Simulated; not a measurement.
# ZnFeGa, PBE: a self-consistent calculation at fixed positions

Program: an electronic-structure code (development build), plane waves with its own PAW datasets. The cell is a known structure type with other elements put in, then strained and with its atoms displaced. It was generated, and needn't be a real material.

## Input

Lengths are in Å, energies in eV and positions fractional. Keys for the starting density, mixing and convergence are left out.

```yaml
crystal:
  lattice:
    - [0.002988, 2.558026, 2.569763]
    - [2.598246, -0.012638, 2.585388]
    - [2.626207, 2.601613, -0.040599]
  atoms:
    - { symbol: Zn, position: [0.75737, 0.713685, 0.77984] }
    - { symbol: Fe, position: [0.174402, 0.268183, 0.252766] }
    - { symbol: Ga, position: [0.972588, 0.959852, 0.043273] }
kpoints:
  mp_grid: { grid: [6, 6, 6], shift: [0.5, 0.5, 0.0] }
magnetization:
  spin_polarized: false
scf:
  occupations: { method: fermi_dirac, width: 0.046 }
  lower_state_search: "off"
hamiltonian:
  pseudopotentials: { kind: paw }
  xc: pbe
basis:
  ecutwfc: 420
```

## Result

- Free energy: -11579.4327 eV per cell, -3859.8109 eV per atom (its zero depends on the PAW datasets)
- Energy extrapolated to zero smearing: -11579.4249 eV per cell
- Valence electrons: 41
- k-points at the start of the run: 108
- Spin: not polarised

Electrons near each atom are the smooth valence density's integral over a sphere (radii in Å: Zn 1.40, Fe 1.40, Ga 1.40). The spheres may overlap, only waves up to 11 Å⁻¹ are summed, and the values aren't ionic charges.

| Atom | Electrons |
|---|---|
| Zn 1 | 12.23 |
| Fe 2 | 16.47 |
| Ga 3 | 13.52 |

Long-wave Fourier components of the smooth valence density, as its integral over the cell times exp(-iG·r), in electrons:

| h k l | d, Å | Re | Im |
|---|---|---|---|
| 0 0 1 | 3.043 | 10.3 | -5.75 |
| 0 1 0 | 3.000 | 5.54 | -0.95 |
| 1 1 1 | 2.981 | 5.01 | 3.78 |
| 1 0 0 | 2.976 | 14.6 | -0.26 |
| 0 1 1 | 2.611 | -9.77 | 0.91 |
| 1 1 0 | 2.597 | -9.77 | -1.64 |
| 1 0 1 | 2.586 | -8.52 | -3.71 |
| 0 1 -1 | 1.853 | 18.7 | 4.87 |
| 1 0 -1 | 1.850 | 18.6 | 7.31 |
| 1 1 2 | 1.848 | 19.5 | 0.58 |
| 1 2 1 | 1.833 | 19.0 | 5.54 |
| 1 -1 0 | 1.826 | 18.3 | 2.16 |
| 2 1 1 | 1.813 | 17.0 | 7.28 |
| 0 1 2 | 1.585 | 5.52 | -0.23 |

This state isn't known to be the ground state.
